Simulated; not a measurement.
# Cl4Re2, r2SCAN: a self-consistent calculation at fixed positions

Program: an electronic-structure code (development build), plane waves with its own PAW datasets. The cell is a slab in vacuum. It was generated, and needn't be a real material.

## Input

Lengths are in Å, energies in eV and positions fractional. Keys for the starting density, mixing and convergence are left out.

```yaml
crystal:
  lattice:
    - [5.569602, 0.0, 0.0]
    - [0.035476, 5.65549, 0.0]
    - [0.0, 0.0, 21.12123337]
  atoms:
    - { symbol: Cl, position: [0.06989, 0.153673, 0.40269604] }
    - { symbol: Cl, position: [0.552565, 0.266632, 0.52107602] }
    - { symbol: Cl, position: [0.999228, 0.666001, 0.53572123] }
    - { symbol: Cl, position: [0.544694, 0.700463, 0.40243862] }
    - { symbol: Re, position: [0.79572, 0.438476, 0.58281607] }
    - { symbol: Re, position: [0.313664, 0.477151, 0.59756138] }
kpoints:
  mp_grid: { grid: [3, 3, 1], shift: [0.5, 0.5, 0.0] }
magnetization:
  spin_polarized: false
scf:
  occupations: { method: fermi_dirac }
  lower_state_search: "off"
hamiltonian:
  pseudopotentials: { kind: paw }
  xc: r2scan
efield:
  axis: 3
  dipole_correction: true
  amplitude: 0.13
basis:
  ecutwfc: 500
```

## Result

- Free energy: -26085.1080 eV per cell, -4347.5180 eV per atom (its zero depends on the PAW datasets)
- Energy extrapolated to zero smearing: -26084.8871 eV per cell
- Valence electrons: 58
- k-points at the start of the run: 5
- Spin: not polarised

Electrons near each atom are the smooth valence density's integral over a sphere (radii in Å: Cl 1.28, Re 1.40). The spheres may overlap, only waves up to 11 Å⁻¹ are summed, and the values aren't ionic charges.

| Atom | Electrons |
|---|---|
| Cl 1 | 5.91 |
| Cl 2 | 6.38 |
| Cl 3 | 6.59 |
| Cl 4 | 5.91 |
| Re 5 | 14.05 |
| Re 6 | 13.30 |

Long-wave Fourier components of the smooth valence density, as its integral over the cell times exp(-iG·r), in electrons:

| h k l | d, Å | Re | Im |
|---|---|---|---|
| 0 0 1 | 21.121 | -49.7 | 10.2 |
| 0 0 2 | 10.561 | 28.6 | -17.4 |
| 0 0 3 | 7.040 | -3.63 | 20.0 |
| 0 1 0 | 5.655 | -25.6 | -6.45 |
| 1 0 0 | 5.569 | -1.36 | 1.49 |
| 0 1 1 | 5.463 | 25.2 | -8.54 |
| 0 1 -1 | 5.463 | 18.3 | 19.8 |
| 1 0 1 | 5.385 | 0.83 | -2.36 |
| 1 0 -1 | 5.385 | 1.11 | -1.75 |
| 0 0 4 | 5.280 | -15.7 | -18.1 |
| 0 1 2 | 4.986 | -17.4 | 19.5 |
| 0 1 -2 | 4.986 | -6.36 | -26.5 |
| 1 0 2 | 4.926 | 0.76 | 3.55 |
| 1 0 -2 | 4.926 | -0.85 | 3.15 |

This state isn't known to be the ground state.
